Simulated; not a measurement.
# Te2Ti2, a composed functional +U: a self-consistent calculation at fixed positions

Program: an electronic-structure code (development build), plane waves with its own PAW datasets. The cell matches entry 1522489 of the Crystallography Open Database, at 1.007 times its volume per atom.

## Input

Lengths are in Å, energies in eV and positions fractional. Keys for the starting density, mixing and convergence are left out.

```yaml
crystal:
  lattice:
    - [3.868824, 0.0, 0.0]
    - [-1.934412, 3.350502, 0.0]
    - [0.0, 0.0, 6.339459]
  atoms:
    - { symbol: Te, position: [0.0, 0.0, 0.0] }
    - { symbol: Te, position: [0.0, 0.0, 0.5] }
    - { symbol: Ti, position: [0.3333, 0.6667, 0.25] }
    - { symbol: Ti, position: [0.6666, 0.3333, 0.75] }
kpoints:
  mp_grid: { grid: [5, 5, 3], shift: [0.0, 0.0, 0.0] }
magnetization:
  spin_polarized: false
scf:
  occupations: { method: fermi_dirac }
  lower_state_search: "off"
hamiltonian:
  pseudopotentials: { kind: paw }
  xc: { exchange: pbe, correlation: lyp }
  hubbard:
    projectors: all-electron-ortho-atomic
    sites: [{ species: Ti, l: d, u_eff: 6.51 }]
basis:
  ecutwfc: 420
```

## Result

- Free energy: -18938.5208 eV per cell, -4734.6302 eV per atom (its zero depends on the PAW datasets)
- Energy extrapolated to zero smearing: -18938.4455 eV per cell
- Valence electrons: 56
- k-points at the start of the run: 18
- Spin: not polarised

Electrons near each atom are the smooth valence density's integral over a sphere (radii in Å: Te 1.40, Ti 1.40). The spheres may overlap, only waves up to 11 Å⁻¹ are summed, and the values aren't ionic charges.

| Atom | Electrons |
|---|---|
| Te 1 | 14.57 |
| Te 2 | 14.57 |
| Ti 3 | 10.91 |
| Ti 4 | 10.91 |

Eigenvalues of the Hubbard occupation matrices (for one spin):

- Ti 3 3d: 0.20 0.20 0.33 0.41 0.41
- Ti 4 3d: 0.20 0.20 0.33 0.41 0.41

Long-wave Fourier components of the smooth valence density, as its integral over the cell times exp(-iG·r), in electrons:

| h k l | d, Å | Re | Im |
|---|---|---|---|
| 0 1 0 | 3.350 | 12.8 | 0.00 |
| 1 0 0 | 3.350 | 12.8 | 0.00 |
| 1 -1 0 | 3.350 | 12.8 | 0.00 |
| 0 0 2 | 3.170 | 4.48 | 0.00 |
| 0 1 1 | 2.962 | 12.4 | 0.00 |
| 0 1 -1 | 2.962 | -12.4 | 0.00 |
| 1 0 1 | 2.962 | -12.4 | 0.00 |
| 1 0 -1 | 2.962 | 12.4 | 0.00 |
| 1 -1 1 | 2.962 | 12.4 | 0.00 |
| 1 -1 -1 | 2.962 | -12.4 | 0.00 |
| 0 1 2 | 2.303 | 20.1 | 0.00 |
| 0 1 -2 | 2.303 | 20.1 | 0.00 |
| 1 0 2 | 2.303 | 20.1 | 0.00 |
| 1 0 -2 | 2.303 | 20.1 | 0.00 |

A later search on this cell and these settings reached a lower state, so the state above isn't the ground state.
